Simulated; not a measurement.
# Te2Pd4Se4, PBE: a self-consistent calculation at fixed positions

Program: an electronic-structure code (development build), plane waves with its own PAW datasets. The cell is a known structure type with other elements put in, at an estimated volume. It was generated, and needn't be a real material.

## Input

Lengths are in Å, energies in eV and positions fractional. Keys for the starting density, mixing and convergence are left out.

```yaml
crystal:
  lattice:
    - [0.0, 7.178768, 0.0]
    - [7.178768, 0.0, 0.0]
    - [3.589384, 3.589384, -5.299297]
  atoms:
    - { symbol: Te, position: [0.021, 0.021, 0.958] }
    - { symbol: Te, position: [0.771, 0.271, 0.458] }
    - { symbol: Pd, position: [0.61, 0.41, 0.18] }
    - { symbol: Pd, position: [0.16, 0.46, 0.68] }
    - { symbol: Pd, position: [0.21, 0.41, 0.18] }
    - { symbol: Pd, position: [0.16, 0.86, 0.68] }
    - { symbol: Se, position: [0.95, 0.67, 0.66] }
    - { symbol: Se, position: [0.42, 0.64, 0.16] }
    - { symbol: Se, position: [0.39, 0.67, 0.66] }
    - { symbol: Se, position: [0.42, 0.2, 0.16] }
kpoints:
  mp_grid: { grid: [3, 3, 4], shift: [0.0, 0.0, 0.5] }
magnetization:
  spin_polarized: false
scf:
  occupations: { method: fermi_dirac }
  lower_state_search: "off"
hamiltonian:
  pseudopotentials: { kind: paw }
  xc: pbe
basis:
  ecutwfc: 420
```

## Result

- Free energy: -63721.8741 eV per cell, -6372.1874 eV per atom (its zero depends on the PAW datasets)
- Energy extrapolated to zero smearing: -63721.7068 eV per cell
- Valence electrons: 168
- k-points at the start of the run: 12
- Spin: not polarised

Electrons near each atom are the smooth valence density's integral over a sphere (radii in Å: Te 1.40, Pd 1.40, Se 1.40). The spheres may overlap, only waves up to 11 Å⁻¹ are summed, and the values aren't ionic charges.

| Atom | Electrons |
|---|---|
| Te 1 | 14.06 |
| Te 2 | 14.06 |
| Pd 3 | 17.82 |
| Pd 4 | 17.82 |
| Pd 5 | 17.82 |
| Pd 6 | 17.82 |
| Se 7 | 15.56 |
| Se 8 | 15.56 |
| Se 9 | 15.56 |
| Se 10 | 15.56 |

Long-wave Fourier components of the smooth valence density, as its integral over the cell times exp(-iG·r), in electrons:

| h k l | d, Å | Re | Im |
|---|---|---|---|
| 0 1 0 | 5.944 | -38.7 | -1.71 |
| 1 0 0 | 5.944 | 1.71 | -38.7 |
| 0 1 1 | 5.944 | -38.7 | 1.71 |
| 1 0 1 | 5.944 | 1.71 | 38.7 |
| 1 1 0 | 3.666 | 32.9 | 16.9 |
| 1 -1 1 | 3.666 | 32.9 | -16.9 |
| 1 -1 -1 | 3.666 | 32.9 | 16.9 |
| 1 1 2 | 3.666 | 32.8 | -16.9 |
| 0 2 1 | 3.589 | 28.2 | 0.00 |
| 2 0 1 | 3.589 | 28.2 | 0.00 |
| 0 1 -1 | 3.170 | 45.3 | -23.4 |
| 1 0 -1 | 3.170 | -23.4 | -45.3 |
| 0 1 2 | 3.170 | 45.3 | 23.4 |
| 1 0 2 | 3.170 | -23.4 | 45.3 |

This state isn't known to be the ground state.
